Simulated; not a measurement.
# TlFe2F6Bi, PBE: a self-consistent calculation at fixed positions

Program: an electronic-structure code (development build), plane waves with its own PAW datasets. The cell is a known structure type with other elements put in, then strained and with its atoms displaced. It was generated, and needn't be a real material.

## Input

Lengths are in Å, energies in eV and positions fractional. Keys for the starting density, mixing and convergence are left out.

```yaml
crystal:
  lattice:
    - [-5.7e-05, 4.321957, 4.318091]
    - [4.315745, 0.002823, 4.315211]
    - [4.316761, 4.320092, 0.001808]
  atoms:
    - { symbol: Tl, position: [0.468092, 0.503682, 0.543555] }
    - { symbol: Fe, position: [0.272737, 0.266091, 0.238307] }
    - { symbol: Fe, position: [0.772715, 0.732173, 0.756179] }
    - { symbol: F, position: [0.740422, 0.216687, 0.233409] }
    - { symbol: F, position: [0.23441, 0.797363, 0.183652] }
    - { symbol: F, position: [0.231228, 0.786424, 0.766255] }
    - { symbol: F, position: [0.796418, 0.234103, 0.725676] }
    - { symbol: F, position: [0.225467, 0.278925, 0.742391] }
    - { symbol: F, position: [0.740404, 0.822374, 0.232603] }
    - { symbol: Bi, position: [0.00244, 0.017801, 0.004953] }
kpoints:
  mp_grid: { grid: [4, 4, 4], shift: [0.0, 0.0, 0.0] }
magnetization:
  spin_polarized: false
scf:
  occupations: { method: fermi_dirac }
  lower_state_search: "off"
hamiltonian:
  pseudopotentials: { kind: paw }
  xc: pbe
basis:
  ecutwfc: 420
```

## Result

- Free energy: -37634.8260 eV per cell, -3763.4826 eV per atom (its zero depends on the PAW datasets)
- Energy extrapolated to zero smearing: -37634.2975 eV per cell
- Valence electrons: 102
- k-points at the start of the run: 36
- Spin: not polarised

Electrons near each atom are the smooth valence density's integral over a sphere (radii in Å: Tl 1.40, Fe 1.40, F 0.96, Bi 1.40). The spheres may overlap, only waves up to 11 Å⁻¹ are summed, and the values aren't ionic charges.

| Atom | Electrons |
|---|---|
| Tl 1 | 11.42 |
| Fe 2 | 14.80 |
| Fe 3 | 14.80 |
| F 4 | 6.81 |
| F 5 | 6.87 |
| F 6 | 6.76 |
| F 7 | 6.72 |
| F 8 | 6.78 |
| F 9 | 6.74 |
| Bi 10 | 13.99 |

Long-wave Fourier components of the smooth valence density, as its integral over the cell times exp(-iG·r), in electrons:

| h k l | d, Å | Re | Im |
|---|---|---|---|
| 1 0 0 | 4.987 | 4.93 | -2.23 |
| 1 1 1 | 4.987 | 9.85 | -0.72 |
| 0 0 1 | 4.984 | 6.54 | 2.88 |
| 0 1 0 | 4.982 | 5.23 | -1.87 |
| 1 0 1 | 4.320 | 6.43 | 3.47 |
| 0 1 1 | 4.316 | 5.15 | -5.33 |
| 1 1 0 | 4.316 | 5.80 | 4.97 |
| 2 1 1 | 3.055 | 26.4 | -4.52 |
| 1 1 2 | 3.054 | 28.3 | -11.6 |
| 1 -1 0 | 3.053 | 26.8 | 2.41 |
| 1 0 -1 | 3.052 | 25.4 | -5.84 |
| 1 2 1 | 3.051 | 29.3 | -1.77 |
| 0 1 -1 | 3.051 | 28.8 | 8.70 |
| 2 1 2 | 2.605 | 1.91 | -0.88 |

This state isn't known to be the ground state.
